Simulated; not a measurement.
# YMo6Se8, r2SCAN: a self-consistent calculation at fixed positions

Program: an electronic-structure code (development build), plane waves with its own PAW datasets. The cell is a known structure type with other elements put in, at an estimated volume. It was generated, and needn't be a real material.

## Input

Lengths are in Å, energies in eV and positions fractional. Keys for the starting density, mixing and convergence are left out.

```yaml
crystal:
  lattice:
    - [6.698008, 0.0, 0.0]
    - [0.13922, 6.696563, 0.0]
    - [0.13922, 0.136351, 6.69517]
  atoms:
    - { symbol: "Y", position: [0.0, 0.0, 0.0] }
    - { symbol: Mo, position: [0.2284, 0.56297, 0.41866] }
    - { symbol: Mo, position: [0.41866, 0.2284, 0.56297] }
    - { symbol: Mo, position: [0.56297, 0.41866, 0.2284] }
    - { symbol: Mo, position: [0.7716, 0.43703, 0.58134] }
    - { symbol: Mo, position: [0.58134, 0.7716, 0.43703] }
    - { symbol: Mo, position: [0.43703, 0.58134, 0.7716] }
    - { symbol: Se, position: [0.12444, 0.38158, 0.74434] }
    - { symbol: Se, position: [0.74434, 0.12444, 0.38158] }
    - { symbol: Se, position: [0.38158, 0.74434, 0.12444] }
    - { symbol: Se, position: [0.87556, 0.61842, 0.25566] }
    - { symbol: Se, position: [0.25566, 0.87556, 0.61842] }
    - { symbol: Se, position: [0.61842, 0.25566, 0.87556] }
    - { symbol: Se, position: [0.2449, 0.2449, 0.2449] }
    - { symbol: Se, position: [0.7551, 0.7551, 0.7551] }
kpoints:
  mp_grid: { grid: [3, 3, 3], shift: [0.0, 0.0, 0.0] }
magnetization:
  spin_polarized: false
scf:
  occupations: { method: gaussian, width: 0.0266 }
  lower_state_search: "off"
hamiltonian:
  pseudopotentials: { kind: paw }
  xc: r2scan
basis:
  ecutwfc: 500
```

## Result

- Free energy: -77501.9719 eV per cell, -5166.7981 eV per atom (its zero depends on the PAW datasets)
- Energy extrapolated to zero smearing: -77501.9712 eV per cell
- Valence electrons: 223
- k-points at the start of the run: 6
- Spin: not polarised

Electrons near each atom are the smooth valence density's integral over a sphere (radii in Å: Y 1.40, Mo 1.40, Se 1.40). The spheres may overlap, only waves up to 11 Å⁻¹ are summed, and the values aren't ionic charges.

| Atom | Electrons |
|---|---|
| Y 1 | 8.63 |
| Mo 2 | 12.98 |
| Mo 3 | 12.98 |
| Mo 4 | 12.98 |
| Mo 5 | 12.98 |
| Mo 6 | 12.98 |
| Mo 7 | 12.98 |
| Se 8 | 15.35 |
| Se 9 | 15.35 |
| Se 10 | 15.35 |
| Se 11 | 15.35 |
| Se 12 | 15.35 |
| Se 13 | 15.35 |
| Se 14 | 15.44 |
| Se 15 | 15.44 |

Long-wave Fourier components of the smooth valence density, as its integral over the cell times exp(-iG·r), in electrons:

| h k l | d, Å | Re | Im |
|---|---|---|---|
| 0 1 0 | 6.695 | -32.6 | 0.00 |
| 1 0 0 | 6.695 | -32.6 | 0.00 |
| 0 0 1 | 6.695 | -32.6 | 0.00 |
| 0 1 1 | 4.783 | 5.05 | 0.00 |
| 1 0 1 | 4.783 | 5.05 | 0.00 |
| 1 1 0 | 4.783 | 5.05 | 0.00 |
| 1 -1 0 | 4.687 | 6.55 | 0.00 |
| 0 1 -1 | 4.687 | 6.55 | 0.00 |
| 1 0 -1 | 4.687 | 6.55 | 0.00 |
| 1 1 1 | 3.947 | 18.1 | 0.00 |
| 1 1 -1 | 3.840 | 12.4 | 0.00 |
| 1 -1 1 | 3.840 | 12.4 | 0.00 |
| 1 -1 -1 | 3.840 | 12.4 | 0.00 |
| 0 2 0 | 3.348 | -34.1 | 0.00 |

This state isn't known to be the ground state.
